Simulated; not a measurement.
# K2NaF6Mo, PBE +U: a self-consistent calculation at fixed positions

Program: an electronic-structure code (development build), plane waves with its own PAW datasets. The cell is strained, with displaced atoms. It was generated, and needn't be a real material.

## Input

Lengths are in Å, energies in eV and positions fractional. Keys for the starting density, mixing and convergence are left out.

```yaml
crystal:
  lattice:
    - [-0.044855, 4.516803, 4.340472]
    - [4.336158, 0.117188, 4.178429]
    - [4.350656, 4.369258, 0.10269]
  atoms:
    - { symbol: K, position: [0.250965, 0.248414, 0.238659] }
    - { symbol: K, position: [0.740953, 0.710184, 0.728088] }
    - { symbol: Na, position: [0.460825, 0.505635, 0.506205] }
    - { symbol: F, position: [0.740827, 0.245543, 0.247235] }
    - { symbol: F, position: [0.24537, 0.738756, 0.246756] }
    - { symbol: F, position: [0.229752, 0.754289, 0.781847] }
    - { symbol: F, position: [0.820032, 0.228465, 0.709517] }
    - { symbol: F, position: [0.209606, 0.239854, 0.798291] }
    - { symbol: F, position: [0.759314, 0.747966, 0.23729] }
    - { symbol: Mo, position: [0.964642, 0.995417, 0.045434] }
kpoints:
  mp_grid: { grid: [4, 4, 4], shift: [0.5, 0.5, 0.5] }
magnetization:
  spin_polarized: true
scf:
  occupations: { method: fermi_dirac }
hamiltonian:
  pseudopotentials: { kind: paw }
  xc: pbe
  hubbard:
    projectors: all-electron-ortho-atomic
    sites:
      - { species: Mo, l: d, u_eff: 1.04 }
      - { species: F, l: p, u_eff: 0.0 }
    v: [{ species: [Mo, F], l: [d, p], v: 1.51, r_cut: 2.307 }]
basis:
  ecutwfc: 420
```

## Result

- Free energy: -14377.8300 eV per cell, -1437.7830 eV per atom (its zero depends on the PAW datasets)
- Energy extrapolated to zero smearing: -14377.8300 eV per cell
- Valence electrons: 83
- k-points at the start of the run: 32
- Spin: collinear
- Total spin moment of the cell: about 3.0 μB

Electrons near each atom are the smooth valence density's integral over a sphere (radii in Å: K 1.40, Na 1.40, F 0.96, Mo 1.40). The spheres may overlap, only waves up to 11 Å⁻¹ are summed, and the values aren't ionic charges. The spin moments are the program's own, from other spheres that don't overlap.

| Atom | Electrons | Spin moment, μB |
|---|---|---|
| K 1 | 7.81 | 0.00 |
| K 2 | 7.81 | 0.00 |
| Na 3 | 8.52 | 0.00 |
| F 4 | 6.73 | 0.08 |
| F 5 | 6.70 | 0.04 |
| F 6 | 6.69 | 0.02 |
| F 7 | 6.68 | 0.03 |
| F 8 | 6.72 | 0.05 |
| F 9 | 6.75 | 0.09 |
| Mo 10 | 12.85 | 1.44 |

Long-wave Fourier components of the smooth valence density, as the integral over the cell of the density times exp(-iG·r), in electrons:

| h k l | d, Å | Re | Im |
|---|---|---|---|
| 1 0 0 | 5.122 | 8.14 | 0.02 |
| 1 1 1 | 5.052 | 7.97 | -0.98 |
| 0 0 1 | 4.892 | 4.43 | -3.28 |
| 0 1 0 | 4.868 | 2.41 | 0.43 |
| 1 0 1 | 4.378 | 17.3 | -0.10 |
| 0 1 1 | 4.365 | 16.9 | -2.92 |
| 1 1 0 | 4.202 | 16.9 | 0.28 |
| 2 1 1 | 3.129 | 13.4 | 8.68 |
| 1 -1 0 | 3.101 | 14.2 | 5.28 |
| 1 1 2 | 3.082 | 12.6 | 0.09 |
| 1 0 -1 | 3.048 | 12.2 | -2.86 |
| 1 2 1 | 3.007 | 12.2 | 5.35 |
| 0 1 -1 | 2.942 | 13.1 | 2.40 |
| 2 0 1 | 2.684 | -0.69 | -0.54 |

This state isn't known to be the ground state.
